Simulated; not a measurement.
# Eu4Cu4S8, r2SCAN +U: a self-consistent calculation at fixed positions

Program: an electronic-structure code (development build), plane waves with its own PAW datasets. The cell is a known structure type with other elements put in, at an estimated volume. It was generated, and needn't be a real material.

## Input

Lengths are in Å, energies in eV and positions fractional. Keys for the starting density, mixing and convergence are left out.

```yaml
crystal:
  lattice:
    - [6.579482, 0.0, 0.0]
    - [0.0, 7.24945, 0.0]
    - [-1.040744, 0.0, 6.8124]
  atoms:
    - { symbol: Eu, position: [0.80755, 0.05263, 0.19761] }
    - { symbol: Eu, position: [0.19245, 0.55263, 0.30239] }
    - { symbol: Eu, position: [0.19245, 0.94737, 0.80239] }
    - { symbol: Eu, position: [0.80755, 0.44737, 0.69761] }
    - { symbol: Cu, position: [0.4135, 0.1558, 0.4372] }
    - { symbol: Cu, position: [0.5865, 0.6558, 0.0628] }
    - { symbol: Cu, position: [0.5865, 0.8442, 0.5628] }
    - { symbol: Cu, position: [0.4135, 0.3442, 0.9372] }
    - { symbol: S, position: [0.4116, 0.6161, 0.7196] }
    - { symbol: S, position: [0.5884, 0.1161, 0.7804] }
    - { symbol: S, position: [0.5884, 0.3839, 0.2804] }
    - { symbol: S, position: [0.4116, 0.8839, 0.2196] }
    - { symbol: S, position: [0.0832, 0.2279, 0.5008] }
    - { symbol: S, position: [0.9168, 0.7279, 0.9992] }
    - { symbol: S, position: [0.9168, 0.7721, 0.4992] }
    - { symbol: S, position: [0.0832, 0.2721, 0.0008] }
kpoints:
  mp_grid: { grid: [3, 3, 3], shift: [0.5, 0.0, 0.5] }
magnetization:
  spin_polarized: false
scf:
  occupations: { method: fermi_dirac }
hamiltonian:
  pseudopotentials: { kind: paw }
  xc: r2scan
  hubbard:
    projectors: atomic
    sites:
      - { species: Cu, l: d, u_eff: 3.38 }
      - { species: Eu, l: f, u_eff: 5.75 }
basis:
  ecutwfc: 500
```

## Result

- Free energy: -68883.4632 eV per cell, -4305.2165 eV per atom (its zero depends on the PAW datasets)
- Energy extrapolated to zero smearing: -68883.4624 eV per cell
- Valence electrons: 192
- k-points at the start of the run: 10
- Spin: not polarised

Electrons near each atom are the smooth valence density's integral over a sphere (radii in Å: Eu 1.40, Cu 1.40, S 1.32). The spheres may overlap, only waves up to 11 Å⁻¹ are summed, and the values aren't ionic charges.

| Atom | Electrons |
|---|---|
| Eu 1 | 14.47 |
| Eu 2 | 14.47 |
| Eu 3 | 14.47 |
| Eu 4 | 14.47 |
| Cu 5 | 18.60 |
| Cu 6 | 18.60 |
| Cu 7 | 18.60 |
| Cu 8 | 18.60 |
| S 9 | 5.43 |
| S 10 | 5.43 |
| S 11 | 5.43 |
| S 12 | 5.43 |
| S 13 | 5.44 |
| S 14 | 5.44 |
| S 15 | 5.44 |
| S 16 | 5.44 |

Eigenvalues of the Hubbard occupation matrices (for one spin):

- Eu 1 4f: 0.01 0.01 0.01 0.03 1.00 1.00 1.00
- Eu 2 4f: 0.01 0.01 0.01 0.03 1.00 1.00 1.00
- Eu 3 4f: 0.01 0.01 0.01 0.03 1.00 1.00 1.00
- Eu 4 4f: 0.01 0.01 0.01 0.03 1.00 1.00 1.00
- Cu 5 3d: 0.98 0.98 0.99 0.99 0.99
- Cu 6 3d: 0.98 0.98 0.99 0.99 0.99
- Cu 7 3d: 0.98 0.98 0.99 0.99 0.99
- Cu 8 3d: 0.98 0.98 0.99 0.99 0.99

Long-wave Fourier components of the smooth valence density, as its integral over the cell times exp(-iG·r), in electrons:

| h k l | d, Å | Re | Im |
|---|---|---|---|
| 1 0 0 | 6.504 | -40.0 | 0.00 |
| 0 1 1 | 4.964 | -19.0 | 0.00 |
| 0 1 -1 | 4.964 | -19.0 | 0.00 |
| 1 1 0 | 4.841 | -16.1 | 0.00 |
| 1 -1 0 | 4.841 | 16.1 | 0.00 |
| 1 1 -1 | 4.174 | 3.47 | 0.00 |
| 1 -1 -1 | 4.174 | 3.47 | 0.00 |
| 1 1 1 | 3.752 | 54.3 | 0.00 |
| 1 -1 1 | 3.752 | 54.3 | 0.00 |
| 0 2 0 | 3.625 | -1.23 | 0.00 |
| 0 0 2 | 3.406 | 11.1 | 0.00 |
| 2 0 0 | 3.252 | 9.36 | 0.00 |
| 1 0 -2 | 3.224 | -70.2 | 0.00 |
| 0 2 1 | 3.200 | -33.1 | 0.00 |

This state isn't known to be the ground state.
